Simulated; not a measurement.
# TlBr, a composed functional: a self-consistent calculation at fixed positions

Program: an electronic-structure code (development build), plane waves with its own PAW datasets. The cell matches entry 9008825 of the Crystallography Open Database, at 1.003 times its volume per atom.

## Input

Lengths are in Å, energies in eV and positions fractional. Keys for the starting density, mixing and convergence are left out.

```yaml
crystal:
  lattice:
    - [3.98433, 0.0, 0.0]
    - [0.0, 3.98433, 0.0]
    - [0.0, 0.0, 3.98433]
  atoms:
    - { symbol: Tl, position: [0.0, 0.0, 0.0] }
    - { symbol: Br, position: [0.5, 0.5, 0.5] }
kpoints:
  mp_grid: { grid: [3, 3, 3], shift: [0, 0, 0] }
magnetization:
  spin_polarized: false
scf:
  occupations: { method: fermi_dirac, width: 0.1054 }
hamiltonian:
  pseudopotentials: { kind: paw }
  xc:
    exchange: pbe
    correlation: pbe
    exx: [{ coeff: 0.212, omega: 1.183 }, { coeff: 0.113 }]
basis:
  ecutwfc: 420
```

## Result

The hybrid ran on the mesh above. Its free energy and density were then corrected to a 5×5×5 mesh, by adding the change that a PBE run showed between the two meshes.

- Free energy: -14231.5829 eV per cell, -7115.7915 eV per atom (its zero depends on the PAW datasets)
- Valence electrons: 20
- k-points at the start of the run: 4
- Spin: not polarised

Electrons near each atom are the smooth valence density's integral over a sphere (radii in Å: Tl 1.40, Br 1.40). The spheres may overlap, only waves up to 11 Å⁻¹ are summed, and the values aren't ionic charges.

| Atom | Electrons |
|---|---|
| Tl 1 | 11.11 |
| Br 2 | 6.05 |

Long-wave Fourier components of the smooth valence density, as its integral over the cell times exp(-iG·r), in electrons:

| h k l | d, Å | Re | Im |
|---|---|---|---|
| 0 0 1 | 3.984 | 4.45 | 0.00 |
| 0 1 0 | 3.984 | 4.45 | 0.00 |
| 1 0 0 | 3.984 | 4.45 | 0.00 |
| 0 1 1 | 2.817 | 8.99 | 0.00 |
| 0 1 -1 | 2.817 | 8.99 | 0.00 |
| 1 0 1 | 2.817 | 8.99 | 0.00 |
| 1 0 -1 | 2.817 | 8.99 | 0.00 |
| 1 1 0 | 2.817 | 8.99 | 0.00 |
| 1 -1 0 | 2.817 | 8.99 | 0.00 |
| 1 1 1 | 2.300 | 3.58 | 0.00 |
| 1 1 -1 | 2.300 | 3.58 | 0.00 |
| 1 -1 1 | 2.300 | 3.58 | 0.00 |
| 1 -1 -1 | 2.300 | 3.58 | 0.00 |
| 0 0 2 | 1.992 | 4.53 | 0.00 |

This state isn't known to be the ground state.
